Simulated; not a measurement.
# GdBe, r2SCAN: a self-consistent calculation at fixed positions

Program: an electronic-structure code (development build), plane waves with its own PAW datasets. The cell is a known structure type with other elements put in, then strained and with its atoms displaced. It was generated, and needn't be a real material.

## Input

Lengths are in Å, energies in eV and positions fractional. Keys for the starting density, mixing and convergence are left out.

```yaml
crystal:
  lattice:
    - [0.136947, 2.770572, 2.760502]
    - [2.860816, -0.001738, 2.899187]
    - [2.751962, 2.800402, 0.107117]
  atoms:
    - { symbol: Gd, position: [0.029468, 0.008011, 0.916996] }
    - { symbol: Be, position: [0.567268, 0.472558, 0.487116] }
kpoints:
  mp_grid: { grid: [6, 6, 6], shift: [0.0, 0.0, 0.0] }
magnetization:
  spin_polarized: false
scf:
  occupations: { method: fermi_dirac }
  lower_state_search: standard
hamiltonian:
  pseudopotentials: { kind: paw }
  xc: r2scan
basis:
  ecutwfc: 500
```

## Result

- Free energy: -9429.9052 eV per cell, -4714.9526 eV per atom (its zero depends on the PAW datasets)
- Energy extrapolated to zero smearing: -9429.8230 eV per cell
- Valence electrons: 20
- k-points at the start of the run: 112
- Spin: not polarised

Electrons near each atom are the smooth valence density's integral over a sphere (radii in Å: Gd 1.40, Be 1.31). The spheres may overlap, only waves up to 11 Å⁻¹ are summed, and the values aren't ionic charges.

| Atom | Electrons |
|---|---|
| Gd 1 | 15.90 |
| Be 2 | 1.78 |

Long-wave Fourier components of the smooth valence density, as its integral over the cell times exp(-iG·r), in electrons:

| h k l | d, Å | Re | Im |
|---|---|---|---|
| 0 1 0 | 3.289 | 10.6 | -0.71 |
| 1 1 1 | 3.287 | 10.1 | 3.35 |
| 0 0 1 | 3.119 | 8.78 | 5.39 |
| 1 0 0 | 3.075 | 10.0 | -1.71 |
| 1 0 1 | 2.786 | 9.63 | 3.02 |
| 1 1 0 | 2.768 | 9.87 | -2.38 |
| 0 1 1 | 2.730 | 8.96 | 4.44 |
| 1 2 1 | 2.036 | 6.62 | 1.60 |
| 0 1 -1 | 1.976 | 5.49 | -3.55 |
| 1 1 2 | 1.961 | 4.45 | 4.68 |
| 2 1 1 | 1.952 | 6.38 | 0.66 |
| 1 -1 0 | 1.939 | 6.28 | -0.84 |
| 1 0 -1 | 1.862 | 4.49 | -3.83 |
| 1 2 0 | 1.715 | 4.93 | -1.44 |

This state isn't known to be the ground state.
